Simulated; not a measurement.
# Ba8O8, PBE +U: a self-consistent calculation at fixed positions

Program: an electronic-structure code (development build), plane waves with its own PAW datasets. The cell is a crystal's, with a point defect. It was generated, and needn't be a real material.

## Input

Lengths are in Å, energies in eV and positions fractional. Keys for the starting density, mixing and convergence are left out.

```yaml
crystal:
  lattice:
    - [0.0, 5.61364844, 5.61364844]
    - [5.61364844, 0.0, 5.61364844]
    - [5.61364844, 5.61364844, 0.0]
  atoms:
    - { symbol: Ba, position: [0.0, 0.0, 0.0] }
    - { symbol: Ba, position: [0.008821307, 0.008821307, 0.491178693] }
    - { symbol: Ba, position: [0.008821307, 0.491178693, 0.008821307] }
    - { symbol: Ba, position: [0.008821307, 0.491178693, 0.491178693] }
    - { symbol: Ba, position: [0.491178693, 0.008821307, 0.008821307] }
    - { symbol: Ba, position: [0.491178693, 0.008821307, 0.491178693] }
    - { symbol: Ba, position: [0.491178693, 0.491178693, 0.008821307] }
    - { symbol: Ba, position: [0.5, 0.5, 0.5] }
    - { symbol: O, position: [0.25, 0.25, 0.25] }
    - { symbol: O, position: [0.25, 0.25, 0.75] }
    - { symbol: O, position: [0.25, 0.75, 0.25] }
    - { symbol: O, position: [0.25, 0.75, 0.75] }
    - { symbol: O, position: [0.75, 0.25, 0.25] }
    - { symbol: O, position: [0.75, 0.25, 0.75] }
    - { symbol: O, position: [0.75, 0.75, 0.25] }
    - { symbol: O, position: [0.75, 0.75, 0.75], spin: 1.0 }
kpoints:
  mp_grid: { grid: [3, 3, 3], shift: [0.0, 0.0, 0.0] }
magnetization:
  spin_polarized: true
scf:
  occupations: { method: fermi_dirac, width: 0.0353 }
hamiltonian:
  pseudopotentials: { kind: paw }
  xc: pbe
  hubbard:
    projectors: all-electron-ortho-atomic
    sites: [{ species: O, l: p, u_eff: 8.41 }]
basis:
  ecutwfc: 420
total_charge: 1
```

## Result

- Free energy: -52148.6969 eV per cell, -3259.2936 eV per atom (its zero depends on the PAW datasets)
- Energy extrapolated to zero smearing: -52148.6969 eV per cell
- Valence electrons: 127
- k-points at the start of the run: 14 (the crystal's symmetry wasn't imposed)
- Spin: collinear
- Total spin moment of the cell: about 1.0 μB

Electrons near each atom are the smooth valence density's integral over a sphere (radii in Å: Ba 1.40, O 0.95). The spheres may overlap, only waves up to 11 Å⁻¹ are summed, and the values aren't ionic charges. The spin moments are the program's own, from other spheres that don't overlap.

| Atom | Electrons | Spin moment, μB |
|---|---|---|
| Ba 1 | 7.35 | 0.00 |
| Ba 2 | 7.35 | 0.00 |
| Ba 3 | 7.35 | 0.00 |
| Ba 4 | 7.35 | 0.00 |
| Ba 5 | 7.35 | 0.00 |
| Ba 6 | 7.35 | 0.00 |
| Ba 7 | 7.35 | 0.00 |
| Ba 8 | 7.35 | 0.00 |
| O 9 | 5.72 | 0.01 |
| O 10 | 5.67 | 0.00 |
| O 11 | 5.67 | 0.00 |
| O 12 | 5.67 | 0.00 |
| O 13 | 5.67 | 0.00 |
| O 14 | 5.67 | 0.00 |
| O 15 | 5.67 | 0.00 |
| O 16 | 5.44 | 0.93 |

Long-wave Fourier components of the smooth valence density, as its integral over the cell times exp(-iG·r), in electrons:

| h k l | d, Å | Re | Im |
|---|---|---|---|
| 0 0 1 | 6.482 | 0.00 | -2.75 |
| 0 1 0 | 6.482 | 0.00 | -2.79 |
| 1 0 0 | 6.482 | 0.00 | -2.75 |
| 1 1 1 | 6.482 | 0.00 | 2.79 |
| 0 1 1 | 5.614 | 0.39 | 0.00 |
| 1 0 1 | 5.614 | 0.45 | 0.00 |
| 1 1 0 | 5.614 | 0.39 | 0.00 |
| 0 1 -1 | 3.969 | -0.23 | 0.00 |
| 1 0 -1 | 3.969 | -0.07 | 0.00 |
| 1 1 2 | 3.969 | -0.23 | 0.00 |
| 1 2 1 | 3.969 | -0.28 | 0.00 |
| 1 -1 0 | 3.969 | -0.23 | 0.00 |
| 2 1 1 | 3.969 | -0.23 | 0.00 |
| 0 1 2 | 3.385 | 0.00 | -0.27 |

This state isn't known to be the ground state.
